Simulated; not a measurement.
# Sm2P4Cu2, PBE: a self-consistent calculation at fixed positions

Program: an electronic-structure code (development build), plane waves with its own PAW datasets. The cell is strained, with displaced atoms. It was generated, and needn't be a real material.

## Input

Lengths are in Å, energies in eV and positions fractional. Keys for the starting density, mixing and convergence are left out.

```yaml
crystal:
  lattice:
    - [-0.001457, 3.945397, -0.001971]
    - [3.942102, -0.001457, 0.001149]
    - [1.967414, 1.976957, -9.979878]
  atoms:
    - { symbol: Sm, position: [0.092523, 0.142172, 0.759808] }
    - { symbol: Sm, position: [0.881016, 0.817992, 0.237464] }
    - { symbol: P, position: [0.294758, 0.302602, 0.323054] }
    - { symbol: P, position: [0.661112, 0.62945, 0.685089] }
    - { symbol: Cu, position: [0.767185, 0.269913, 0.482042] }
    - { symbol: Cu, position: [0.232693, 0.6999, 0.51277] }
    - { symbol: P, position: [0.497798, 0.017046, 0.983367] }
    - { symbol: P, position: [0.039796, 0.516196, 0.002569] }
kpoints:
  mp_grid: { grid: [5, 5, 2], shift: [0.0, 0.0, 0.0] }
magnetization:
  spin_polarized: false
scf:
  occupations: { method: fermi_dirac }
  lower_state_search: "off"
hamiltonian:
  pseudopotentials: { kind: paw }
  xc: pbe
basis:
  ecutwfc: 420
```

## Result

- Free energy: -32758.5089 eV per cell, -4094.8136 eV per atom (its zero depends on the PAW datasets)
- Energy extrapolated to zero smearing: -32757.7659 eV per cell
- Valence electrons: 90
- k-points at the start of the run: 26
- Spin: not polarised

Electrons near each atom are the smooth valence density's integral over a sphere (radii in Å: Sm 1.40, P 1.39, Cu 1.40). The spheres may overlap, only waves up to 11 Å⁻¹ are summed, and the values aren't ionic charges.

| Atom | Electrons |
|---|---|
| Sm 1 | 13.74 |
| Sm 2 | 13.71 |
| P 3 | 4.52 |
| P 4 | 4.50 |
| Cu 5 | 18.46 |
| Cu 6 | 18.41 |
| P 7 | 4.23 |
| P 8 | 4.25 |

Long-wave Fourier components of the smooth valence density, as its integral over the cell times exp(-iG·r), in electrons:

| h k l | d, Å | Re | Im |
|---|---|---|---|
| 0 0 1 | 9.979 | -29.4 | -0.07 |
| 0 0 2 | 4.990 | 11.2 | 1.52 |
| 1 0 1 | 3.871 | 10.1 | -0.13 |
| 1 0 0 | 3.870 | 17.9 | 0.39 |
| 0 1 0 | 3.868 | 1.26 | 0.10 |
| 0 1 1 | 3.867 | 19.7 | 2.72 |
| 1 0 2 | 3.395 | -11.6 | -2.13 |
| 0 1 -1 | 3.392 | -1.73 | -0.30 |
| 1 0 -1 | 3.392 | -12.6 | -0.25 |
| 0 1 2 | 3.391 | -4.01 | 0.12 |
| 0 0 3 | 3.326 | -24.8 | -1.34 |
| 1 0 3 | 2.808 | -7.56 | -1.99 |
| 0 1 -2 | 2.806 | -22.5 | -2.43 |
| 1 0 -2 | 2.805 | -6.79 | -1.47 |

This state isn't known to be the ground state.
